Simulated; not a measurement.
# Eu2Cu2O8, a composed functional: a self-consistent calculation at fixed positions

Program: an electronic-structure code (development build), plane waves with its own PAW datasets. The cell is a known structure type with other elements put in, at an estimated volume. It was generated, and needn't be a real material.

## Input

Lengths are in Å, energies in eV and positions fractional. Keys for the starting density, mixing and convergence are left out.

```yaml
crystal:
  lattice:
    - [3.08944756, 4.70505387, 0.0]
    - [3.08944756, -4.70505387, 0.0]
    - [0.0, 0.0, -7.12588533]
  atoms:
    - { symbol: Eu, position: [0.0, 0.0, 0.0] }
    - { symbol: Eu, position: [0.0, 0.0, 0.5] }
    - { symbol: Cu, position: [0.3601, 0.6399, 0.75] }
    - { symbol: Cu, position: [0.6399, 0.3601, 0.25] }
    - { symbol: O, position: [0.2496, 0.7504, 0.956] }
    - { symbol: O, position: [0.7504, 0.2496, 0.456] }
    - { symbol: O, position: [0.7504, 0.2496, 0.044] }
    - { symbol: O, position: [0.2496, 0.7504, 0.544] }
    - { symbol: O, position: [0.2281, 0.2843, 0.75] }
    - { symbol: O, position: [0.7719, 0.7157, 0.25] }
    - { symbol: O, position: [0.2843, 0.2281, 0.25] }
    - { symbol: O, position: [0.7157, 0.7719, 0.75] }
kpoints:
  mp_grid: { grid: [4, 4, 3], shift: [0.5, 0.5, 0.5] }
magnetization:
  spin_polarized: false
scf:
  occupations: { method: fermi_dirac }
  lower_state_search: "off"
hamiltonian:
  pseudopotentials: { kind: paw }
  xc: { exchange: { slater: 0.48, b88: 0.52 }, correlation: lyp }
basis:
  ecutwfc: 420
```

## Result

- Free energy: -34901.8346 eV per cell, -2908.4862 eV per atom (its zero depends on the PAW datasets)
- Energy extrapolated to zero smearing: -34901.0860 eV per cell
- Valence electrons: 120
- k-points at the start of the run: 12
- Spin: not polarised

Electrons near each atom are the smooth valence density's integral over a sphere (radii in Å: Eu 1.40, Cu 1.40, O 0.95). The spheres may overlap, only waves up to 11 Å⁻¹ are summed, and the values aren't ionic charges.

| Atom | Electrons |
|---|---|
| Eu 1 | 14.65 |
| Eu 2 | 14.65 |
| Cu 3 | 19.76 |
| Cu 4 | 19.76 |
| O 5 | 5.43 |
| O 6 | 5.43 |
| O 7 | 5.43 |
| O 8 | 5.43 |
| O 9 | 5.52 |
| O 10 | 5.52 |
| O 11 | 5.52 |
| O 12 | 5.52 |

Long-wave Fourier components of the smooth valence density, as its integral over the cell times exp(-iG·r), in electrons:

| h k l | d, Å | Re | Im |
|---|---|---|---|
| 0 1 0 | 5.165 | 4.27 | 0.00 |
| 1 0 0 | 5.165 | 4.27 | 0.00 |
| 1 -1 0 | 4.705 | 18.0 | 0.00 |
| 0 1 1 | 4.182 | -30.4 | 0.00 |
| 0 1 -1 | 4.182 | 30.4 | 0.00 |
| 1 0 1 | 4.182 | 30.4 | 0.00 |
| 1 0 -1 | 4.182 | -30.4 | 0.00 |
| 1 -1 1 | 3.926 | -37.9 | 0.00 |
| 1 -1 -1 | 3.926 | 37.9 | 0.00 |
| 0 0 2 | 3.563 | -11.9 | 0.00 |
| 1 1 0 | 3.089 | 48.3 | 0.00 |
| 0 1 2 | 2.933 | 37.4 | 0.00 |
| 0 1 -2 | 2.933 | 37.4 | 0.00 |
| 1 0 2 | 2.933 | 37.4 | 0.00 |

This state isn't known to be the ground state.
